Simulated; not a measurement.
# NBiCa3, r2SCAN: a self-consistent calculation at fixed positions

Program: an electronic-structure code (development build), plane waves with its own PAW datasets. The cell is strained, with displaced atoms. It was generated, and needn't be a real material.

## Input

Lengths are in Å, energies in eV and positions fractional. Keys for the starting density, mixing and convergence are left out.

```yaml
crystal:
  lattice:
    - [5.020928, -0.04462, 0.0006]
    - [-0.04462, 5.067189, 0.020177]
    - [0.0006, 0.020177, 5.099098]
  atoms:
    - { symbol: "N", position: [0.497338, 0.509601, 0.5059] }
    - { symbol: Bi, position: [0.00345, 0.994797, 0.972282] }
    - { symbol: Ca, position: [0.985807, 0.474586, 0.490475] }
    - { symbol: Ca, position: [0.515229, 0.99139, 0.499887] }
    - { symbol: Ca, position: [0.51475, 0.476081, 0.962158] }
kpoints:
  mp_grid: { grid: [4, 4, 4], shift: [0.0, 0.5, 0.5] }
magnetization:
  spin_polarized: false
scf:
  occupations: { method: fermi_dirac }
  lower_state_search: "off"
hamiltonian:
  pseudopotentials: { kind: paw }
  xc: r2scan
basis:
  ecutwfc: 500
```

## Result

- Free energy: -18266.5707 eV per cell, -3653.3141 eV per atom (its zero depends on the PAW datasets)
- Energy extrapolated to zero smearing: -18266.5706 eV per cell
- Valence electrons: 50
- k-points at the start of the run: 32
- Spin: not polarised

Electrons near each atom are the smooth valence density's integral over a sphere (radii in Å: N 1.02, Bi 1.40, Ca 1.40). The spheres may overlap, only waves up to 11 Å⁻¹ are summed, and the values aren't ionic charges.

| Atom | Electrons |
|---|---|
| N 1 | 4.71 |
| Bi 2 | 12.97 |
| Ca 3 | 8.43 |
| Ca 4 | 8.43 |
| Ca 5 | 8.46 |

Long-wave Fourier components of the smooth valence density, as the integral over the cell of the density times exp(-iG·r), in electrons:

| h k l | d, Å | Re | Im |
|---|---|---|---|
| 0 0 1 | 5.099 | -0.95 | 3.62 |
| 0 1 0 | 5.066 | -0.41 | -1.30 |
| 1 0 0 | 5.020 | -0.56 | 1.81 |
| 0 1 1 | 3.608 | 7.39 | 0.16 |
| 1 -1 0 | 3.598 | 7.14 | -0.32 |
| 0 1 -1 | 3.580 | 7.11 | -0.58 |
| 1 0 1 | 3.578 | 7.21 | -1.12 |
| 1 0 -1 | 3.577 | 7.35 | -0.34 |
| 1 1 0 | 3.535 | 7.32 | -1.01 |
| 1 -1 -1 | 2.947 | 19.9 | -6.25 |
| 1 -1 1 | 2.932 | 20.6 | -0.13 |
| 1 1 1 | 2.913 | 19.9 | 4.72 |
| 1 1 -1 | 2.897 | 20.2 | -1.39 |
| 0 0 2 | 2.550 | 22.9 | 4.69 |

This state isn't known to be the ground state.
